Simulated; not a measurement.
# CsYbZn2, LDA with spin-orbit coupling: a self-consistent calculation at fixed positions

Program: an electronic-structure code (development build), plane waves with its own PAW datasets. The cell is a known structure type with other elements put in, then strained and with its atoms displaced. It was generated, and needn't be a real material.

## Input

Lengths are in Å, energies in eV and positions fractional. Keys for the starting density, mixing and convergence are left out.

```yaml
crystal:
  lattice:
    - [3.781318, -0.000167, 0.002357]
    - [-1.890804, 3.275964, -0.002019]
    - [0.004421, -2.185699, 6.936923]
  atoms:
    - { symbol: Cs, position: [0.996084, 0.988811, 0.000633] }
    - { symbol: Yb, position: [0.492854, 0.008379, 0.498317] }
    - { symbol: Zn, position: [0.265438, 0.497296, 0.70072] }
    - { symbol: Zn, position: [0.758784, 0.52054, 0.300336] }
kpoints:
  mp_grid: { grid: [6, 6, 3], shift: [0.5, 0.0, 0.0] }
magnetization:
  noncollinear: true
  spin_orbit: true
scf:
  occupations: { method: fermi_dirac, width: 0.0256 }
hamiltonian:
  pseudopotentials: { kind: paw_fr }
  xc: lda
basis:
  ecutwfc: 420
```

## Result

- Free energy: -25574.6463 eV per cell, -6393.6616 eV per atom (its zero depends on the PAW datasets)
- Energy extrapolated to zero smearing: -25574.6413 eV per cell
- Valence electrons: 57
- k-points at the start of the run: 54
- Spin: spinor wavefunctions, with every site's spin moment under 0.01 μB

Electrons near each atom are the smooth valence density's integral over a sphere (radii in Å: Cs 1.40, Yb 1.40, Zn 1.40). The spheres may overlap, only waves up to 11 Å⁻¹ are summed, and the values aren't ionic charges.

| Atom | Electrons |
|---|---|
| Cs 1 | 6.80 |
| Yb 2 | 22.44 |
| Zn 3 | 11.55 |
| Zn 4 | 11.57 |

Long-wave Fourier components of the smooth valence density, as its integral over the cell times exp(-iG·r), in electrons:

| h k l | d, Å | Re | Im |
|---|---|---|---|
| 0 0 1 | 6.936 | -21.8 | -0.24 |
| 0 0 2 | 3.468 | 6.79 | 0.45 |
| 0 1 -1 | 3.236 | -9.44 | 1.11 |
| 1 0 0 | 3.236 | -14.0 | -0.66 |
| 1 -1 0 | 3.235 | -11.9 | -1.85 |
| 1 -1 1 | 3.125 | 3.06 | 2.06 |
| 0 1 0 | 3.124 | 2.79 | 0.30 |
| 1 0 -1 | 3.123 | 3.72 | 1.86 |
| 0 1 -2 | 2.773 | 31.7 | -1.62 |
| 1 0 1 | 2.772 | 33.4 | -0.31 |
| 1 -1 -1 | 2.770 | 32.7 | 0.99 |
| 1 -1 2 | 2.575 | -4.95 | -2.08 |
| 0 1 1 | 2.574 | -7.05 | 0.41 |
| 1 0 -2 | 2.573 | -3.61 | -0.93 |

This state isn't known to be the ground state.
